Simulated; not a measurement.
# Ca2In4P4Pb2H4, a composed functional: a self-consistent calculation at fixed positions

Program: an electronic-structure code (development build), plane waves with its own PAW datasets. The cell is a stack of two films. It was generated, and needn't be a real material.

## Input

Lengths are in Å, energies in eV and positions fractional. Keys for the starting density, mixing and convergence are left out.

```yaml
crystal:
  lattice:
    - [3.813977, 0.042163, 0.042405]
    - [1.943501, 3.430906, -0.008122]
    - [0.269772, -0.215419, 24.310487]
  atoms:
    - { symbol: Ca, position: [0.876856, 0.432745, 0.556408] }
    - { symbol: Ca, position: [0.881101, 0.417999, 0.186088] }
    - { symbol: In, position: [0.534705, 0.124896, 0.433762] }
    - { symbol: In, position: [0.194711, 0.803451, 0.059631] }
    - { symbol: In, position: [0.559423, 0.117142, 0.309385] }
    - { symbol: In, position: [0.202791, 0.800518, 0.678088] }
    - { symbol: P, position: [0.207374, 0.808127, 0.47944] }
    - { symbol: P, position: [0.517124, 0.099436, 0.102851] }
    - { symbol: P, position: [0.212636, 0.791022, 0.266745] }
    - { symbol: P, position: [0.546188, 0.136292, 0.633926] }
    - { symbol: Pb, position: [0.558584, 0.607293, 0.808987] }
    - { symbol: Pb, position: [0.895871, 0.920057, 0.930259] }
    - { symbol: H, position: [0.875493, 0.950161, 0.837152] }
    - { symbol: H, position: [0.226085, 0.293441, 0.956189] }
    - { symbol: H, position: [0.220826, 0.258419, 0.779786] }
    - { symbol: H, position: [0.595574, 0.550949, 0.902335] }
kpoints:
  mp_grid: { grid: [6, 5, 1], shift: [0.0, 0.0, 0.0] }
magnetization:
  spin_polarized: false
scf:
  occupations: { method: gaussian, width: 0.0116 }
  lower_state_search: "off"
hamiltonian:
  pseudopotentials: { kind: paw }
  xc:
    exchange: { pbe: { weight: 1.0, kappa: 1.033, mu: 0.1613 } }
    correlation: lda
basis:
  ecutwfc: 420
```

## Result

- Free energy: -52998.3260 eV per cell, -3312.3954 eV per atom (its zero depends on the PAW datasets)
- Energy extrapolated to zero smearing: -52998.3256 eV per cell
- Valence electrons: 124
- k-points at the start of the run: 16
- Spin: not polarised

Electrons near each atom are the smooth valence density's integral over a sphere (radii in Å: Ca 1.40, In 1.40, P 1.39, Pb 1.40, H 0.66). The spheres may overlap, only waves up to 11 Å⁻¹ are summed, and the values aren't ionic charges.

| Atom | Electrons |
|---|---|
| Ca 1 | 8.52 |
| Ca 2 | 8.46 |
| In 3 | 11.63 |
| In 4 | 11.68 |
| In 5 | 11.67 |
| In 6 | 11.63 |
| P 7 | 4.78 |
| P 8 | 4.79 |
| P 9 | 4.81 |
| P 10 | 4.78 |
| Pb 11 | 11.94 |
| Pb 12 | 11.95 |
| H 13 | 0.65 |
| H 14 | 0.61 |
| H 15 | 0.61 |
| H 16 | 0.65 |

Long-wave Fourier components of the smooth valence density, as its integral over the cell times exp(-iG·r), in electrons:

| h k l | d, Å | Re | Im |
|---|---|---|---|
| 0 0 1 | 24.303 | -0.24 | 0.64 |
| 0 0 2 | 12.152 | 0.50 | 1.27 |
| 0 0 3 | 8.101 | 1.07 | 0.14 |
| 0 0 4 | 6.076 | -2.38 | -1.21 |
| 0 0 5 | 4.861 | -9.22 | -13.0 |
| 0 0 6 | 4.051 | -1.93 | 13.2 |
| 0 0 7 | 3.472 | -8.53 | 2.73 |
| 0 1 0 | 3.409 | 12.1 | 8.38 |
| 0 1 -1 | 3.384 | 17.0 | 22.6 |
| 0 1 1 | 3.368 | -16.3 | 7.70 |
| 1 1 0 | 3.359 | 13.2 | 6.80 |
| 1 1 1 | 3.333 | 20.9 | 11.6 |
| 1 1 -1 | 3.323 | 2.68 | -14.8 |
| 0 1 -2 | 3.297 | 3.05 | -10.4 |

This state isn't known to be the ground state.
